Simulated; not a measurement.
# O2S2La2Cu2, PBE: a self-consistent calculation at fixed positions

Program: an electronic-structure code (development build), plane waves with its own PAW datasets. The cell is strained, with displaced atoms. It was generated, and needn't be a real material.

## Input

Lengths are in Å, energies in eV and positions fractional. Keys for the starting density, mixing and convergence are left out.

```yaml
crystal:
  lattice:
    - [4.105397, 0.060797, 0.070014]
    - [0.060797, 3.877845, -0.067527]
    - [0.149224, -0.143923, 8.302642]
  atoms:
    - { symbol: O, position: [0.250793, 0.74624, 0.99649] }
    - { symbol: O, position: [0.741893, 0.256876, 0.007656] }
    - { symbol: S, position: [0.248216, 0.247238, 0.65631] }
    - { symbol: S, position: [0.747039, 0.738826, 0.343082] }
    - { symbol: La, position: [0.254257, 0.250538, 0.149846] }
    - { symbol: La, position: [0.758827, 0.74475, 0.852596] }
    - { symbol: Cu, position: [0.262191, 0.75844, 0.497747] }
    - { symbol: Cu, position: [0.74861, 0.237726, 0.505937] }
kpoints:
  mp_grid: { grid: [5, 5, 2], shift: [0.5, 0.0, 0.0] }
magnetization:
  spin_polarized: false
scf:
  occupations: { method: fermi_dirac, width: 0.0131 }
  lower_state_search: "off"
hamiltonian:
  pseudopotentials: { kind: paw }
  xc: pbe
basis:
  ecutwfc: 420
```

## Result

- Free energy: -28700.6524 eV per cell, -3587.5816 eV per atom (its zero depends on the PAW datasets)
- Energy extrapolated to zero smearing: -28700.6524 eV per cell
- Valence electrons: 84
- k-points at the start of the run: 26
- Spin: not polarised

Electrons near each atom are the smooth valence density's integral over a sphere (radii in Å: O 0.95, S 1.32, La 1.40, Cu 1.40). The spheres may overlap, only waves up to 11 Å⁻¹ are summed, and the values aren't ionic charges.

| Atom | Electrons |
|---|---|
| O 1 | 5.74 |
| O 2 | 5.74 |
| S 3 | 5.48 |
| S 4 | 5.47 |
| La 5 | 8.32 |
| La 6 | 8.30 |
| Cu 7 | 18.72 |
| Cu 8 | 18.69 |

Long-wave Fourier components of the smooth valence density, as the integral over the cell of the density times exp(-iG·r), in electrons:

| h k l | d, Å | Re | Im |
|---|---|---|---|
| 0 0 1 | 8.295 | -19.6 | 0.17 |
| 0 0 2 | 4.147 | 36.5 | -0.99 |
| 1 0 0 | 4.102 | -1.52 | 0.03 |
| 0 1 0 | 3.875 | 1.32 | 0.02 |
| 1 0 1 | 3.730 | -2.14 | 0.50 |
| 1 0 -1 | 3.626 | 4.37 | -0.45 |
| 0 1 -1 | 3.559 | -0.11 | -0.12 |
| 0 1 1 | 3.464 | -4.52 | 0.21 |
| 1 0 2 | 2.970 | -11.8 | 0.33 |
| 0 1 -2 | 2.883 | 15.5 | 0.53 |
| 1 0 -2 | 2.866 | 8.02 | -0.14 |
| 1 1 0 | 2.862 | 24.9 | -0.61 |
| 0 1 2 | 2.783 | -11.3 | -0.16 |
| 1 -1 0 | 2.774 | -25.1 | 0.49 |

This state isn't known to be the ground state.
